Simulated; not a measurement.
# Au2Be4Te8, PBE: a self-consistent calculation at fixed positions

Program: an electronic-structure code (development build), plane waves with its own PAW datasets. The cell is a known structure type with other elements put in, then strained and with its atoms displaced. It was generated, and needn't be a real material.

## Input

Lengths are in Å, energies in eV and positions fractional. Keys for the starting density, mixing and convergence are left out.

```yaml
crystal:
  lattice:
    - [-0.079286, 5.616555, 5.672914]
    - [5.635205, -0.054551, 5.648179]
    - [5.6056, 5.562215, -0.024946]
  atoms:
    - { symbol: Au, position: [0.124149, 0.131309, 0.121601] }
    - { symbol: Au, position: [0.882397, 0.875699, 0.874349] }
    - { symbol: Be, position: [0.50135, 0.500561, 0.499471] }
    - { symbol: Be, position: [5.2e-05, 0.486923, 0.505976] }
    - { symbol: Be, position: [0.501375, 0.504706, 0.004058] }
    - { symbol: Be, position: [0.50617, 0.001237, 0.503299] }
    - { symbol: Te, position: [0.267992, 0.248168, 0.266941] }
    - { symbol: Te, position: [0.294874, 0.742351, 0.732719] }
    - { symbol: Te, position: [0.260498, 0.26689, 0.711428] }
    - { symbol: Te, position: [0.7435, 0.276929, 0.745425] }
    - { symbol: Te, position: [0.719841, 0.26537, 0.256215] }
    - { symbol: Te, position: [0.735889, 0.748684, 0.734556] }
    - { symbol: Te, position: [0.270162, 0.713231, 0.266174] }
    - { symbol: Te, position: [0.732937, 0.734725, 0.284579] }
kpoints:
  mp_grid: { grid: [3, 3, 3], shift: [0.5, 0.0, 0.5] }
magnetization:
  spin_polarized: false
scf:
  occupations: { method: fermi_dirac }
  lower_state_search: "off"
hamiltonian:
  pseudopotentials: { kind: paw }
  xc: pbe
basis:
  ecutwfc: 420
```

## Result

- Free energy: -82508.2212 eV per cell, -5893.4444 eV per atom (its zero depends on the PAW datasets)
- Energy extrapolated to zero smearing: -82508.0631 eV per cell
- Valence electrons: 174
- k-points at the start of the run: 14
- Spin: not polarised

Electrons near each atom are the smooth valence density's integral over a sphere (radii in Å: Au 1.40, Be 1.31, Te 1.40). The spheres may overlap, only waves up to 11 Å⁻¹ are summed, and the values aren't ionic charges.

| Atom | Electrons |
|---|---|
| Au 1 | 17.91 |
| Au 2 | 17.91 |
| Be 3 | 1.61 |
| Be 4 | 1.53 |
| Be 5 | 1.56 |
| Be 6 | 1.61 |
| Te 7 | 14.07 |
| Te 8 | 14.06 |
| Te 9 | 14.08 |
| Te 10 | 14.07 |
| Te 11 | 14.07 |
| Te 12 | 14.06 |
| Te 13 | 14.05 |
| Te 14 | 14.05 |

Long-wave Fourier components of the smooth valence density, as its integral over the cell times exp(-iG·r), in electrons:

| h k l | d, Å | Re | Im |
|---|---|---|---|
| 1 0 0 | 6.585 | 7.54 | -0.04 |
| 0 1 0 | 6.547 | 10.2 | -0.71 |
| 0 0 1 | 6.500 | 8.14 | 0.28 |
| 1 1 1 | 6.462 | -9.92 | 0.42 |
| 1 1 0 | 5.673 | 0.29 | -2.66 |
| 0 1 1 | 5.659 | -0.34 | -0.18 |
| 1 0 1 | 5.616 | 1.42 | 3.12 |
| 1 -1 0 | 4.025 | 30.5 | 2.39 |
| 1 0 -1 | 4.024 | 30.9 | 0.25 |
| 0 1 -1 | 3.991 | 30.3 | -3.03 |
| 2 1 1 | 3.991 | -30.5 | 0.41 |
| 1 2 1 | 3.989 | -29.4 | 1.89 |
| 1 1 2 | 3.948 | -30.1 | 3.07 |
| 1 -1 -1 | 3.437 | 17.9 | -0.53 |

This state isn't known to be the ground state.
